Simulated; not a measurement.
# Ba2P2Ag2, r2SCAN: a self-consistent calculation at fixed positions

Program: an electronic-structure code (development build), plane waves with its own PAW datasets. The cell is strained, with displaced atoms. It was generated, and needn't be a real material.

## Input

Lengths are in Å, energies in eV and positions fractional. Keys for the starting density, mixing and convergence are left out.

```yaml
crystal:
  lattice:
    - [2.242655, 3.810802, 0.034056]
    - [-2.231993, 3.804647, -0.01307]
    - [0.092535, 0.023791, 8.719681]
  atoms:
    - { symbol: Ba, position: [0.015209, 0.991956, 0.979263] }
    - { symbol: Ba, position: [0.041562, 0.996631, 0.464207] }
    - { symbol: P, position: [0.390495, 0.300024, 0.269426] }
    - { symbol: P, position: [0.694215, 0.650515, 0.743543] }
    - { symbol: Ag, position: [0.265604, 0.323756, 0.74739] }
    - { symbol: Ag, position: [0.642869, 0.715934, 0.262633] }
kpoints:
  mp_grid: { grid: [5, 5, 2], shift: [0.0, 0.5, 0.5] }
magnetization:
  spin_polarized: false
scf:
  occupations: { method: methfessel_paxton, width: 0.0221 }
  lower_state_search: "off"
hamiltonian:
  pseudopotentials: { kind: paw }
  xc: r2scan
basis:
  ecutwfc: 500
```

## Result

- Free energy: -28658.9382 eV per cell, -4776.4897 eV per atom (its zero depends on the PAW datasets)
- Energy extrapolated to zero smearing: -28658.9382 eV per cell
- Valence electrons: 68
- k-points at the start of the run: 25
- Spin: not polarised

Electrons near each atom are the smooth valence density's integral over a sphere (radii in Å: Ba 1.40, P 1.39, Ag 1.40). The spheres may overlap, only waves up to 11 Å⁻¹ are summed, and the values aren't ionic charges.

| Atom | Electrons |
|---|---|
| Ba 1 | 7.39 |
| Ba 2 | 7.47 |
| P 3 | 4.74 |
| P 4 | 4.68 |
| Ag 5 | 18.32 |
| Ag 6 | 18.34 |

Long-wave Fourier components of the smooth valence density, as the integral over the cell of the density times exp(-iG·r), in electrons:

| h k l | d, Å | Re | Im |
|---|---|---|---|
| 0 0 1 | 8.718 | -2.35 | -0.69 |
| 0 0 2 | 4.359 | -26.5 | 6.48 |
| 1 0 0 | 3.862 | -3.97 | -4.04 |
| 0 1 0 | 3.853 | -2.24 | 1.16 |
| 1 1 0 | 3.808 | -14.4 | -4.65 |
| 1 0 1 | 3.559 | 21.9 | 8.25 |
| 0 1 -1 | 3.544 | -21.2 | 3.91 |
| 0 1 1 | 3.504 | 22.2 | -4.93 |
| 1 0 -1 | 3.504 | -19.5 | -7.82 |
| 1 1 1 | 3.496 | -12.8 | -2.54 |
| 1 1 -1 | 3.482 | 15.2 | 5.20 |
| 1 0 2 | 2.921 | 15.5 | 1.89 |
| 0 1 -2 | 2.909 | 17.5 | -2.37 |
| 0 0 3 | 2.906 | 4.69 | -1.21 |

This state isn't known to be the ground state.
